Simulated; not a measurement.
# NbF6Cs2, PBE: a self-consistent calculation at fixed positions

Program: an electronic-structure code (development build), plane waves with its own PAW datasets. The cell is a known structure type with other elements put in, at an estimated volume. It was generated, and needn't be a real material.

## Input

Lengths are in Å, energies in eV and positions fractional. Keys for the starting density, mixing and convergence are left out.

```yaml
crystal:
  lattice:
    - [3.039985, 5.265405, 0.0]
    - [-3.039985, 5.265405, 0.0]
    - [0.0, 0.0, 4.807772]
  atoms:
    - { symbol: Nb, position: [0.0, 0.0, 0.0] }
    - { symbol: F, position: [0.156, 0.688, 0.202] }
    - { symbol: F, position: [0.156, 0.156, 0.202] }
    - { symbol: F, position: [0.688, 0.156, 0.202] }
    - { symbol: F, position: [0.844, 0.312, 0.798] }
    - { symbol: F, position: [0.312, 0.844, 0.798] }
    - { symbol: F, position: [0.844, 0.844, 0.798] }
    - { symbol: Cs, position: [0.33333, 0.33334, 0.669] }
    - { symbol: Cs, position: [0.66667, 0.66666, 0.331] }
kpoints:
  mp_grid: { grid: [4, 4, 4], shift: [0.0, 0.0, 0.0] }
magnetization:
  spin_polarized: false
scf:
  occupations: { method: fermi_dirac }
  lower_state_search: "off"
hamiltonian:
  pseudopotentials: { kind: paw }
  xc: pbe
basis:
  ecutwfc: 420
```

## Result

- Free energy: -20753.2624 eV per cell, -2305.9180 eV per atom (its zero depends on the PAW datasets)
- Energy extrapolated to zero smearing: -20753.1433 eV per cell
- Valence electrons: 73
- k-points at the start of the run: 13
- Spin: not polarised

Electrons near each atom are the smooth valence density's integral over a sphere (radii in Å: Nb 1.40, F 0.96, Cs 1.40). The spheres may overlap, only waves up to 11 Å⁻¹ are summed, and the values aren't ionic charges.

| Atom | Electrons |
|---|---|
| Nb 1 | 12.58 |
| F 2 | 6.77 |
| F 3 | 6.77 |
| F 4 | 6.77 |
| F 5 | 6.77 |
| F 6 | 6.77 |
| F 7 | 6.77 |
| Cs 8 | 6.72 |
| Cs 9 | 6.72 |

Long-wave Fourier components of the smooth valence density, as its integral over the cell times exp(-iG·r), in electrons:

| h k l | d, Å | Re | Im |
|---|---|---|---|
| 0 1 0 | 5.265 | 13.5 | 0.00 |
| 1 0 0 | 5.265 | 13.5 | 0.00 |
| 1 1 0 | 5.265 | 13.5 | 0.00 |
| 0 0 1 | 4.808 | 15.5 | 0.00 |
| 0 1 1 | 3.550 | 10.0 | 0.00 |
| 0 1 -1 | 3.550 | 14.6 | 0.00 |
| 1 0 1 | 3.550 | 10.0 | 0.00 |
| 1 0 -1 | 3.550 | 14.6 | 0.00 |
| 1 1 1 | 3.550 | 14.6 | 0.00 |
| 1 1 -1 | 3.550 | 10.0 | 0.00 |
| 1 2 0 | 3.040 | 2.34 | 0.00 |
| 2 1 0 | 3.040 | 2.34 | 0.00 |
| 1 -1 0 | 3.040 | 2.34 | 0.00 |
| 0 2 0 | 2.633 | -11.3 | 0.00 |

This state isn't known to be the ground state.
